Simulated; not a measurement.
# TlAgCs2Br6, PBE: a self-consistent calculation at fixed positions

Program: an electronic-structure code (development build), plane waves with its own PAW datasets. The cell is a known structure type with other elements put in, then strained and with its atoms displaced. It was generated, and needn't be a real material.

## Input

Lengths are in Å, energies in eV and positions fractional. Keys for the starting density, mixing and convergence are left out.

```yaml
crystal:
  lattice:
    - [0.085996, 5.810451, 5.651731]
    - [5.791506, 0.005807, 5.73192]
    - [5.722284, 5.821419, 0.075028]
  atoms:
    - { symbol: Tl, position: [0.999569, 0.995099, 0.005541] }
    - { symbol: Ag, position: [0.488333, 0.482094, 0.526139] }
    - { symbol: Cs, position: [0.259034, 0.255761, 0.232711] }
    - { symbol: Cs, position: [0.765548, 0.746939, 0.708657] }
    - { symbol: Br, position: [0.289748, 0.756998, 0.252394] }
    - { symbol: Br, position: [0.27262, 0.760989, 0.740193] }
    - { symbol: Br, position: [0.769669, 0.224982, 0.761057] }
    - { symbol: Br, position: [0.754744, 0.230867, 0.276887] }
    - { symbol: Br, position: [0.25406, 0.243743, 0.791135] }
    - { symbol: Br, position: [0.739975, 0.763584, 0.27948] }
kpoints:
  mp_grid: { grid: [3, 3, 3], shift: [0.5, 0.5, 0.5] }
magnetization:
  spin_polarized: false
scf:
  occupations: { method: fermi_dirac, width: 0.1045 }
  lower_state_search: "off"
hamiltonian:
  pseudopotentials: { kind: paw }
  xc: pbe
basis:
  ecutwfc: 420
```

## Result

- Free energy: -47085.5146 eV per cell, -4708.5515 eV per atom (its zero depends on the PAW datasets)
- Energy extrapolated to zero smearing: -47085.4843 eV per cell
- Valence electrons: 92
- k-points at the start of the run: 14
- Spin: not polarised

Electrons near each atom are the smooth valence density's integral over a sphere (radii in Å: Tl 1.40, Ag 1.40, Cs 1.40, Br 1.40). The spheres may overlap, only waves up to 11 Å⁻¹ are summed, and the values aren't ionic charges.

| Atom | Electrons |
|---|---|
| Tl 1 | 11.12 |
| Ag 2 | 17.83 |
| Cs 3 | 6.67 |
| Cs 4 | 6.68 |
| Br 5 | 6.02 |
| Br 6 | 6.03 |
| Br 7 | 6.03 |
| Br 8 | 6.03 |
| Br 9 | 6.05 |
| Br 10 | 6.03 |

Long-wave Fourier components of the smooth valence density, as its integral over the cell times exp(-iG·r), in electrons:

| h k l | d, Å | Re | Im |
|---|---|---|---|
| 1 1 1 | 6.677 | -6.43 | -0.06 |
| 0 1 0 | 6.668 | -3.38 | -1.49 |
| 0 0 1 | 6.559 | -7.58 | 2.15 |
| 1 0 0 | 6.542 | -7.77 | -1.07 |
| 1 0 1 | 5.813 | 25.6 | -4.49 |
| 0 1 1 | 5.712 | 25.5 | -5.34 |
| 1 1 0 | 5.653 | 24.9 | 2.48 |
| 1 1 2 | 4.080 | 23.3 | -0.23 |
| 1 2 1 | 4.074 | 24.3 | 5.09 |
| 1 -1 0 | 4.068 | 24.6 | 1.97 |
| 0 1 -1 | 4.054 | 23.7 | 0.95 |
| 2 1 1 | 4.051 | 25.0 | 4.77 |
| 1 0 -1 | 3.964 | 23.5 | -1.54 |
| 2 1 2 | 3.502 | -6.62 | 0.29 |

This state isn't known to be the ground state.
